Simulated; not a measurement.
# Pd3La, r2SCAN: a self-consistent calculation at fixed positions

Program: an electronic-structure code (development build), plane waves with its own PAW datasets. The cell is a known structure type with other elements put in, at an estimated volume. It was generated, and needn't be a real material.

## Input

Lengths are in Å, energies in eV and positions fractional. Keys for the starting density, mixing and convergence are left out.

```yaml
crystal:
  lattice:
    - [0.0, 4.200065, 0.0]
    - [4.200065, 0.0, 0.0]
    - [2.100032, 2.100032, -4.318056]
  atoms:
    - { symbol: Pd, position: [0.75, 0.25, 0.5] }
    - { symbol: Pd, position: [0.25, 0.75, 0.5] }
    - { symbol: La, position: [0.0, 0.0, 0.0] }
    - { symbol: Pd, position: [0.5, 0.5, 0.0] }
kpoints:
  mp_grid: { grid: [5, 5, 4], shift: [0.5, 0.5, 0.0] }
magnetization:
  spin_polarized: false
scf:
  occupations: { method: fermi_dirac, width: 0.0679 }
  lower_state_search: "off"
hamiltonian:
  pseudopotentials: { kind: paw }
  xc: r2scan
basis:
  ecutwfc: 500
```

## Result

- Free energy: -27224.7109 eV per cell, -6806.1777 eV per atom (its zero depends on the PAW datasets)
- Energy extrapolated to zero smearing: -27224.6813 eV per cell
- Valence electrons: 65
- k-points at the start of the run: 33
- Spin: not polarised

Electrons near each atom are the smooth valence density's integral over a sphere (radii in Å: Pd 1.40, La 1.40). The spheres may overlap, only waves up to 11 Å⁻¹ are summed, and the values aren't ionic charges.

| Atom | Electrons |
|---|---|
| Pd 1 | 17.29 |
| Pd 2 | 17.29 |
| La 3 | 8.35 |
| Pd 4 | 17.31 |

Long-wave Fourier components of the smooth valence density, as its integral over the cell times exp(-iG·r), in electrons:

| h k l | d, Å | Re | Im |
|---|---|---|---|
| 0 0 1 | 4.318 | -8.12 | 0.00 |
| 0 1 1 | 3.777 | -8.03 | 0.00 |
| 1 0 1 | 3.777 | -8.03 | 0.00 |
| 0 1 0 | 3.777 | -8.03 | 0.00 |
| 1 0 0 | 3.777 | -8.03 | 0.00 |
| 1 1 1 | 2.970 | -7.62 | 0.00 |
| 1 -1 0 | 2.970 | -7.62 | 0.00 |
| 1 1 2 | 2.447 | 31.5 | 0.00 |
| 1 1 0 | 2.447 | 31.5 | 0.00 |
| 1 -1 1 | 2.447 | 31.5 | 0.00 |
| 1 -1 -1 | 2.447 | 31.5 | 0.00 |
| 0 1 2 | 2.374 | -6.91 | 0.00 |
| 1 0 2 | 2.374 | -6.91 | 0.00 |
| 0 1 -1 | 2.374 | -6.91 | 0.00 |

This state isn't known to be the ground state.
